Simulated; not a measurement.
# Ga2H2SrAs, a composed functional: a self-consistent calculation at fixed positions

Program: an electronic-structure code (development build), plane waves with its own PAW datasets. The cell is a crystal's, with a point defect. It was generated, and needn't be a real material.

## Input

Lengths are in Å, energies in eV and positions fractional. Keys for the starting density, mixing and convergence are left out.

```yaml
crystal:
  lattice:
    - [2.251402, 4.101656, -0.063651]
    - [-2.294618, 4.126606, -0.052176]
    - [-0.012274, -0.071527, 5.05936]
  atoms:
    - { symbol: Ga, position: [0.305878, 0.329251, 0.472106] }
    - { symbol: Ga, position: [0.687771, 0.647262, 0.531104] }
    - { symbol: H, position: [0.356892, 0.332209, 0.122834] }
    - { symbol: H, position: [0.658502, 0.660835, 0.886758] }
    - { symbol: Sr, position: [0.000957, 0.001988, 0.983339] }
    - { symbol: As, position: [0.379261, 0.35316, 0.853388] }
kpoints:
  mp_grid: { grid: [5, 5, 4], shift: [0.0, 0.0, 0.5] }
magnetization:
  spin_polarized: false
scf:
  occupations: { method: fermi_dirac }
  lower_state_search: "off"
hamiltonian:
  pseudopotentials: { kind: paw }
  xc: { exchange: { pbe: 0.82, b88: 0.18 }, correlation: pbe }
basis:
  ecutwfc: 420
```

## Result

- Free energy: -16001.8849 eV per cell, -2666.9808 eV per atom (its zero depends on the PAW datasets)
- Energy extrapolated to zero smearing: -16001.8494 eV per cell
- Valence electrons: 53
- k-points at the start of the run: 50
- Spin: not polarised

Electrons near each atom are the smooth valence density's integral over a sphere (radii in Å: Ga 1.40, H 0.66, Sr 1.40, As 1.40). The spheres may overlap, only waves up to 11 Å⁻¹ are summed, and the values aren't ionic charges.

| Atom | Electrons |
|---|---|
| Ga 1 | 12.75 |
| Ga 2 | 11.98 |
| H 3 | 0.84 |
| H 4 | 0.63 |
| Sr 5 | 8.26 |
| As 6 | 15.18 |

Long-wave Fourier components of the smooth valence density, as its integral over the cell times exp(-iG·r), in electrons:

| h k l | d, Å | Re | Im |
|---|---|---|---|
| 0 0 1 | 5.058 | -5.75 | 11.2 |
| 1 1 0 | 4.113 | -7.97 | 10.7 |
| 0 1 0 | 3.997 | -13.1 | -10.3 |
| 1 0 0 | 3.961 | -10.9 | -8.25 |
| 1 1 -1 | 3.236 | 19.6 | 7.51 |
| 0 1 -1 | 3.150 | 7.42 | 0.58 |
| 1 1 1 | 3.148 | 9.82 | 6.85 |
| 1 0 -1 | 3.146 | 4.52 | 1.54 |
| 0 1 1 | 3.122 | 13.3 | -9.08 |
| 1 0 1 | 3.091 | 7.94 | -9.63 |
| 0 0 2 | 2.529 | 16.6 | 9.32 |
| 1 2 0 | 2.359 | 27.0 | -1.84 |
| 2 1 0 | 2.337 | 25.5 | -3.87 |
| 1 -1 0 | 2.273 | 26.9 | -2.18 |

This state isn't known to be the ground state.
